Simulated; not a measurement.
# O3AlAg4Rb4, PBE: a self-consistent calculation at fixed positions

Program: an electronic-structure code (development build), plane waves with its own PAW datasets. The cell is a crystal's, with a point defect. It was generated, and needn't be a real material.

## Input

Lengths are in Å, energies in eV and positions fractional. Keys for the starting density, mixing and convergence are left out.

```yaml
crystal:
  lattice:
    - [0.025878, -0.11255, 5.872724]
    - [5.315161, -5.268416, 3.056889]
    - [5.176466, 5.155599, -3.011825]
  atoms:
    - { symbol: O, position: [0.240864, 0.784067, 0.785453] }
    - { symbol: O, position: [0.99223, 0.783157, 0.212543] }
    - { symbol: O, position: [0.248908, 0.221033, 0.222893] }
    - { symbol: Al, position: [0.558053, 0.217352, 0.784473] }
    - { symbol: Ag, position: [0.113166, 0.491893, 0.202475] }
    - { symbol: Ag, position: [0.370906, 0.218851, 0.482157] }
    - { symbol: Ag, position: [0.392232, 0.513654, 0.786875] }
    - { symbol: Ag, position: [0.07622, 0.803453, 0.492397] }
    - { symbol: Rb, position: [0.758243, 0.174569, 0.179068] }
    - { symbol: Rb, position: [0.046008, 0.187547, 0.80648] }
    - { symbol: Rb, position: [0.739933, 0.850298, 0.811239] }
    - { symbol: Rb, position: [0.430407, 0.818117, 0.173216] }
kpoints:
  mp_grid: { grid: [4, 3, 3], shift: [0.0, 0.0, 0.0] }
magnetization:
  spin_polarized: false
scf:
  occupations: { method: fermi_dirac }
  lower_state_search: "off"
hamiltonian:
  pseudopotentials: { kind: paw }
  xc: pbe
basis:
  ecutwfc: 420
```

## Result

- Free energy: -45665.6057 eV per cell, -3805.4671 eV per atom (its zero depends on the PAW datasets)
- Energy extrapolated to zero smearing: -45665.5098 eV per cell
- Valence electrons: 133
- k-points at the start of the run: 19
- Spin: not polarised

Electrons near each atom are the smooth valence density's integral over a sphere (radii in Å: O 0.95, Al 1.40, Ag 1.40, Rb 1.40). The spheres may overlap, only waves up to 11 Å⁻¹ are summed, and the values aren't ionic charges.

| Atom | Electrons |
|---|---|
| O 1 | 5.57 |
| O 2 | 5.54 |
| O 3 | 5.66 |
| Al 4 | 2.72 |
| Ag 5 | 18.12 |
| Ag 6 | 18.50 |
| Ag 7 | 18.30 |
| Ag 8 | 18.10 |
| Rb 9 | 7.51 |
| Rb 10 | 7.52 |
| Rb 11 | 7.52 |
| Rb 12 | 7.47 |

Long-wave Fourier components of the smooth valence density, as its integral over the cell times exp(-iG·r), in electrons:

| h k l | d, Å | Re | Im |
|---|---|---|---|
| 0 1 0 | 7.431 | -7.80 | 2.62 |
| 0 0 1 | 7.273 | -9.31 | -5.35 |
| 0 1 1 | 5.245 | -17.6 | 1.27 |
| 1 1 -1 | 5.186 | -2.48 | -43.2 |
| 0 1 -1 | 5.152 | -5.51 | 2.67 |
| 1 1 0 | 5.140 | 1.19 | 37.7 |
| 1 0 -1 | 5.104 | 1.04 | 35.2 |
| 1 0 0 | 5.019 | 7.30 | -41.8 |
| 1 2 -1 | 3.721 | -1.03 | -0.95 |
| 1 2 0 | 3.721 | -5.67 | 12.7 |
| 0 2 0 | 3.715 | -22.8 | 5.65 |
| 1 1 -2 | 3.668 | -3.11 | -4.60 |
| 1 0 -2 | 3.655 | -2.46 | 11.1 |
| 0 0 2 | 3.637 | -24.7 | -0.07 |

This state isn't known to be the ground state.
